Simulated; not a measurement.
# TlW, a composed functional +U: a self-consistent calculation at fixed positions

Program: an electronic-structure code (development build), plane waves with its own PAW datasets. The cell is a known structure type with other elements put in, at an estimated volume. It was generated, and needn't be a real material.

## Input

Lengths are in Å, energies in eV and positions fractional. Keys for the starting density, mixing and convergence are left out.

```yaml
crystal:
  lattice:
    - [3.59367442, 0.0, 0.0]
    - [-1.79683721, 3.11221793, 0.0]
    - [0.0, 0.0, 3.50534449]
  atoms:
    - { symbol: Tl, position: [0.0, 0.0, 0.0] }
    - { symbol: W, position: [0.66667, 0.33333, 0.5] }
kpoints:
  mp_grid: { grid: [6, 6, 5], shift: [0.0, 0.0, 0.5] }
magnetization:
  spin_polarized: false
scf:
  occupations: { method: cold, width: 0.0244 }
  lower_state_search: "off"
hamiltonian:
  pseudopotentials: { kind: paw }
  xc: { exchange: pbe, correlation: pbe }
  hubbard:
    projectors: all-electron-ortho-atomic
    sites: [{ species: W, l: d, u_eff: 3.0 }]
basis:
  ecutwfc: 420
```

## Result

- Free energy: -21821.4958 eV per cell, -10910.7479 eV per atom (its zero depends on the PAW datasets)
- Energy extrapolated to zero smearing: -21821.4956 eV per cell
- Valence electrons: 27
- k-points at the start of the run: 21
- Spin: not polarised

Electrons near each atom are the smooth valence density's integral over a sphere (radii in Å: Tl 1.40, W 1.40). The spheres may overlap, only waves up to 11 Å⁻¹ are summed, and the values aren't ionic charges.

| Atom | Electrons |
|---|---|
| Tl 1 | 11.80 |
| W 2 | 12.34 |

Eigenvalues of the Hubbard occupation matrices (for one spin):

- W 2 5d: 0.48 0.48 0.53 0.55 0.55

Long-wave Fourier components of the smooth valence density, as its integral over the cell times exp(-iG·r), in electrons:

| h k l | d, Å | Re | Im |
|---|---|---|---|
| 0 0 1 | 3.505 | -0.48 | 0.00 |
| 0 1 0 | 3.112 | 3.33 | -6.57 |
| 1 0 0 | 3.112 | 3.33 | 6.57 |
| 1 -1 0 | 3.112 | 3.33 | -6.57 |
| 0 1 1 | 2.327 | 7.45 | 4.40 |
| 0 1 -1 | 2.327 | 7.45 | 4.40 |
| 1 0 1 | 2.327 | 7.45 | -4.40 |
| 1 0 -1 | 2.327 | 7.45 | -4.40 |
| 1 -1 1 | 2.327 | 7.45 | 4.40 |
| 1 -1 -1 | 2.327 | 7.45 | 4.40 |
| 1 1 0 | 1.797 | 6.20 | 0.00 |
| 1 -2 0 | 1.797 | 6.20 | 0.00 |
| 2 -1 0 | 1.797 | 6.20 | 0.00 |
| 0 0 2 | 1.753 | 5.69 | 0.00 |

This state isn't known to be the ground state.
